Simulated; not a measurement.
# Sb4Pr2Pd2, PBEsol: a self-consistent calculation at fixed positions

Program: an electronic-structure code (development build), plane waves with its own PAW datasets. The cell is strained, with displaced atoms. It was generated, and needn't be a real material.

## Input

Lengths are in Å, energies in eV and positions fractional. Keys for the starting density, mixing and convergence are left out.

```yaml
crystal:
  lattice:
    - [4.393789, -0.008887, 0.01686]
    - [-0.008887, 4.325107, -0.031666]
    - [0.036983, -0.069461, 9.647556]
  atoms:
    - { symbol: Sb, position: [0.771414, 0.231938, 0.506809] }
    - { symbol: Sb, position: [0.223284, 0.772006, 0.501844] }
    - { symbol: Sb, position: [0.240313, 0.228002, 0.651333] }
    - { symbol: Sb, position: [0.724736, 0.738421, 0.326935] }
    - { symbol: Pr, position: [0.261011, 0.271033, 0.258758] }
    - { symbol: Pr, position: [0.772264, 0.724056, 0.731136] }
    - { symbol: Pd, position: [0.756413, 0.20982, 0.006128] }
    - { symbol: Pd, position: [0.269183, 0.718255, 0.990861] }
kpoints:
  mp_grid: { grid: [4, 4, 2], shift: [0.0, 0.0, 0.0] }
magnetization:
  spin_polarized: false
scf:
  occupations: { method: fermi_dirac, width: 0.0595 }
hamiltonian:
  pseudopotentials: { kind: paw }
  xc: pbesol
basis:
  ecutwfc: 420
```

## Result

- Free energy: -53122.7011 eV per cell, -6640.3376 eV per atom (its zero depends on the PAW datasets)
- Energy extrapolated to zero smearing: -53122.5475 eV per cell
- Valence electrons: 122
- k-points at the start of the run: 20
- Spin: not polarised

Electrons near each atom are the smooth valence density's integral over a sphere (radii in Å: Sb 1.40, Pr 1.40, Pd 1.40). The spheres may overlap, only waves up to 11 Å⁻¹ are summed, and the values aren't ionic charges.

| Atom | Electrons |
|---|---|
| Sb 1 | 13.69 |
| Sb 2 | 13.71 |
| Sb 3 | 13.67 |
| Sb 4 | 13.40 |
| Pr 5 | 10.53 |
| Pr 6 | 10.58 |
| Pd 7 | 16.97 |
| Pd 8 | 16.97 |

Long-wave Fourier components of the smooth valence density, as its integral over the cell times exp(-iG·r), in electrons:

| h k l | d, Å | Re | Im |
|---|---|---|---|
| 0 0 1 | 9.647 | -10.5 | 0.02 |
| 0 0 2 | 4.823 | 25.5 | -3.33 |
| 1 0 0 | 4.394 | 1.78 | 0.00 |
| 0 1 0 | 4.325 | 1.84 | 0.20 |
| 1 0 1 | 4.010 | -0.26 | 4.55 |
| 1 0 -1 | 3.987 | -7.97 | -2.83 |
| 0 1 -1 | 3.968 | -4.28 | -0.59 |
| 0 1 1 | 3.925 | -0.18 | 2.34 |
| 1 0 2 | 3.260 | -9.12 | -4.35 |
| 0 1 -2 | 3.243 | 21.9 | 0.25 |
| 1 0 -2 | 3.236 | 13.4 | 0.54 |
| 0 0 3 | 3.216 | 27.3 | 6.43 |
| 0 1 2 | 3.197 | -12.2 | -4.27 |
| 1 -1 0 | 3.088 | -10.7 | 5.34 |

This state isn't known to be the ground state.
